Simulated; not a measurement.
# Nb2Cu4S8K2, r2SCAN: a self-consistent calculation at fixed positions

Program: an electronic-structure code (development build), plane waves with its own PAW datasets. The cell is a known structure type with other elements put in, then strained and with its atoms displaced. It was generated, and needn't be a real material.

## Input

Lengths are in Å, energies in eV and positions fractional. Keys for the starting density, mixing and convergence are left out.

```yaml
crystal:
  lattice:
    - [-7.436638, 0.073011, -0.000479]
    - [0.000355, 0.011194, 5.592612]
    - [-0.089551, 9.203135, 2.814878]
  atoms:
    - { symbol: Nb, position: [0.764661, 0.408519, 0.219928] }
    - { symbol: Nb, position: [0.254572, 0.648728, 0.785488] }
    - { symbol: Cu, position: [0.038469, 0.451727, 0.010648] }
    - { symbol: Cu, position: [0.52461, 0.494609, 0.987119] }
    - { symbol: S, position: [0.747199, 0.799534, 0.986342] }
    - { symbol: S, position: [0.285828, 0.778924, 0.982962] }
    - { symbol: K, position: [0.758304, 0.908575, 0.629591] }
    - { symbol: K, position: [0.253374, 0.5811, 0.361657] }
    - { symbol: S, position: [0.731093, 0.511052, 0.415293] }
    - { symbol: S, position: [0.235301, 0.968939, 0.595553] }
    - { symbol: Cu, position: [0.749221, 0.861085, 0.196951] }
    - { symbol: Cu, position: [0.205216, 0.067999, 0.794131] }
    - { symbol: S, position: [0.033935, 0.132004, 0.215752] }
    - { symbol: S, position: [0.032934, 0.391059, 0.773401] }
    - { symbol: S, position: [0.465826, 0.165731, 0.226096] }
    - { symbol: S, position: [0.497565, 0.422997, 0.735131] }
kpoints:
  mp_grid: { grid: [3, 4, 2], shift: [0.5, 0.0, 0.5] }
magnetization:
  spin_polarized: false
scf:
  occupations: { method: fermi_dirac }
  lower_state_search: "off"
hamiltonian:
  pseudopotentials: { kind: paw }
  xc: r2scan
basis:
  ecutwfc: 500
```

## Result

- Free energy: -45995.3229 eV per cell, -2874.7077 eV per atom (its zero depends on the PAW datasets)
- Energy extrapolated to zero smearing: -45995.3222 eV per cell
- Valence electrons: 168
- k-points at the start of the run: 12
- Spin: not polarised

Electrons near each atom are the smooth valence density's integral over a sphere (radii in Å: Nb 1.40, Cu 1.40, S 1.32, K 1.40). The spheres may overlap, only waves up to 11 Å⁻¹ are summed, and the values aren't ionic charges.

| Atom | Electrons |
|---|---|
| Nb 1 | 11.44 |
| Nb 2 | 12.07 |
| Cu 3 | 18.59 |
| Cu 4 | 18.51 |
| S 5 | 5.34 |
| S 6 | 5.63 |
| K 7 | 7.79 |
| K 8 | 7.79 |
| S 9 | 5.53 |
| S 10 | 5.63 |
| Cu 11 | 18.65 |
| Cu 12 | 19.20 |
| S 13 | 5.30 |
| S 14 | 5.60 |
| S 15 | 5.19 |
| S 16 | 5.34 |

Long-wave Fourier components of the smooth valence density, as the integral over the cell of the density times exp(-iG·r), in electrons:

| h k l | d, Å | Re | Im |
|---|---|---|---|
| 0 0 1 | 9.196 | 45.6 | 1.74 |
| 1 0 0 | 7.436 | 3.98 | -4.28 |
| 1 0 1 | 5.838 | 47.7 | 0.19 |
| 1 0 -1 | 5.728 | -44.6 | -3.20 |
| 0 1 1 | 5.357 | -23.5 | 6.81 |
| 0 1 0 | 5.345 | -21.8 | 7.96 |
| 0 0 2 | 4.598 | -17.5 | -1.80 |
| 1 1 1 | 4.358 | 8.05 | 5.71 |
| 1 -1 0 | 4.352 | 16.6 | 6.10 |
| 1 -1 -1 | 4.335 | -3.15 | 4.46 |
| 1 1 0 | 4.328 | -2.86 | -9.39 |
| 0 1 2 | 4.140 | -32.9 | -12.3 |
| 0 1 -1 | 4.123 | -27.2 | -9.00 |
| 1 0 2 | 3.945 | 24.2 | -0.18 |

This state isn't known to be the ground state.
